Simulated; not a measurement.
# Ba4Zn2N4, PBE with spin-orbit coupling: a self-consistent calculation at fixed positions

Program: an electronic-structure code (development build), plane waves with its own PAW datasets. The cell is strained, with displaced atoms. It was generated, and needn't be a real material.

## Input

Lengths are in Å, energies in eV and positions fractional. Keys for the starting density, mixing and convergence are left out.

```yaml
crystal:
  lattice:
    - [-2.124135, 1.98586, 6.555873]
    - [4.142049, 0.019768, -0.040069]
    - [0.039535, 8.124976, -0.045162]
  atoms:
    - { symbol: Ba, position: [0.69631, 0.373411, 0.316953] }
    - { symbol: Ba, position: [0.686142, 0.342411, 0.838115] }
    - { symbol: Ba, position: [0.332904, 0.667265, 0.161432] }
    - { symbol: Ba, position: [0.295073, 0.623513, 0.689663] }
    - { symbol: Zn, position: [0.005986, 0.010995, 0.993858] }
    - { symbol: Zn, position: [0.98999, 0.982514, 0.500517] }
    - { symbol: "N", position: [0.26892, 0.15485, 0.941287] }
    - { symbol: "N", position: [0.26905, 0.108841, 0.436043] }
    - { symbol: "N", position: [0.70908, 0.880011, 0.571934] }
    - { symbol: "N", position: [0.714451, 0.843632, 0.073614] }
kpoints:
  mp_grid: { grid: [3, 5, 3], shift: [0.5, 0.5, 0.5] }
magnetization:
  noncollinear: true
  spin_orbit: true
scf:
  occupations: { method: fermi_dirac }
hamiltonian:
  pseudopotentials: { kind: paw_fr }
  xc: pbe
basis:
  ecutwfc: 420
```

## Result

- Free energy: -31995.3936 eV per cell, -3199.5394 eV per atom (its zero depends on the PAW datasets)
- Energy extrapolated to zero smearing: -31995.3872 eV per cell
- Valence electrons: 84
- k-points at the start of the run: 23
- Spin: spinor wavefunctions, with every site's spin moment under 0.01 μB

Electrons near each atom are the smooth valence density's integral over a sphere (radii in Å: Ba 1.40, Zn 1.40, N 1.02). The spheres may overlap, only waves up to 11 Å⁻¹ are summed, and the values aren't ionic charges.

| Atom | Electrons |
|---|---|
| Ba 1 | 7.41 |
| Ba 2 | 7.41 |
| Ba 3 | 7.47 |
| Ba 4 | 7.41 |
| Zn 5 | 12.12 |
| Zn 6 | 11.95 |
| N 7 | 4.85 |
| N 8 | 4.70 |
| N 9 | 4.70 |
| N 10 | 4.75 |

Long-wave Fourier components of the smooth valence density, as its integral over the cell times exp(-iG·r), in electrons:

| h k l | d, Å | Re | Im |
|---|---|---|---|
| 0 0 1 | 7.783 | 2.24 | 0.40 |
| 1 0 0 | 6.546 | 6.77 | 0.35 |
| 1 0 1 | 5.915 | 0.08 | 0.23 |
| 1 0 -1 | 4.423 | -2.49 | -2.21 |
| 1 -1 0 | 3.970 | 19.3 | 0.41 |
| 0 1 0 | 3.927 | 17.5 | 0.77 |
| 0 0 2 | 3.892 | 18.6 | 0.11 |
| 1 0 2 | 3.868 | 18.4 | 1.25 |
| 0 1 1 | 3.656 | -0.17 | -1.70 |
| 1 -1 1 | 3.646 | -0.84 | 1.00 |
| 1 -1 -1 | 3.437 | 2.18 | 1.15 |
| 2 0 1 | 3.384 | 1.16 | -1.40 |
| 0 1 -1 | 3.373 | -2.43 | -1.57 |
| 2 0 0 | 3.273 | -8.52 | -1.14 |

This state isn't known to be the ground state.
